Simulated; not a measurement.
# Zn2P2Ca, PBE: a self-consistent calculation at fixed positions

Program: an electronic-structure code (development build), plane waves with its own PAW datasets. The cell is strained, with displaced atoms. It was generated, and needn't be a real material.

## Input

Lengths are in Å, energies in eV and positions fractional. Keys for the starting density, mixing and convergence are left out.

```yaml
crystal:
  lattice:
    - [1.961236, 3.40928, -0.005857]
    - [-2.095279, 3.48667, 0.036193]
    - [-0.071188, 0.02965, 6.729559]
  atoms:
    - { symbol: Zn, position: [0.327249, 0.340374, 0.636328] }
    - { symbol: Zn, position: [0.701934, 0.641687, 0.375152] }
    - { symbol: P, position: [0.330037, 0.336129, 0.25337] }
    - { symbol: P, position: [0.670365, 0.655501, 0.736808] }
    - { symbol: Ca, position: [0.97366, 0.969608, 0.00085] }
kpoints:
  mp_grid: { grid: [5, 5, 3], shift: [0.5, 0.0, 0.0] }
magnetization:
  spin_polarized: false
scf:
  occupations: { method: fermi_dirac, width: 0.0384 }
  lower_state_search: "off"
hamiltonian:
  pseudopotentials: { kind: paw }
  xc: pbe
basis:
  ecutwfc: 420
```

## Result

- Free energy: -9969.6841 eV per cell, -1993.9368 eV per atom (its zero depends on the PAW datasets)
- Energy extrapolated to zero smearing: -9969.6841 eV per cell
- Valence electrons: 44
- k-points at the start of the run: 38
- Spin: not polarised

Electrons near each atom are the smooth valence density's integral over a sphere (radii in Å: Zn 1.40, P 1.39, Ca 1.40). The spheres may overlap, only waves up to 11 Å⁻¹ are summed, and the values aren't ionic charges.

| Atom | Electrons |
|---|---|
| Zn 1 | 11.41 |
| Zn 2 | 11.41 |
| P 3 | 4.67 |
| P 4 | 4.71 |
| Ca 5 | 8.52 |

Long-wave Fourier components of the smooth valence density, as its integral over the cell times exp(-iG·r), in electrons:

| h k l | d, Å | Re | Im |
|---|---|---|---|
| 0 0 1 | 6.728 | -6.81 | 0.46 |
| 0 1 0 | 3.554 | -7.14 | 0.55 |
| 1 1 0 | 3.446 | -5.92 | 2.48 |
| 1 0 0 | 3.437 | -3.01 | 1.66 |
| 0 0 2 | 3.364 | 0.32 | -0.26 |
| 0 1 1 | 3.172 | 19.6 | 1.24 |
| 0 1 -1 | 3.114 | 5.76 | 0.80 |
| 1 0 -1 | 3.078 | 2.06 | 1.26 |
| 1 1 1 | 3.077 | 4.34 | 2.50 |
| 1 1 -1 | 3.057 | 18.7 | 2.08 |
| 1 0 1 | 3.044 | 18.1 | -1.21 |
| 0 1 2 | 2.471 | -5.58 | 1.14 |
| 1 0 -2 | 2.420 | 19.3 | 0.45 |
| 1 1 2 | 2.417 | 18.1 | 0.19 |

This state isn't known to be the ground state.
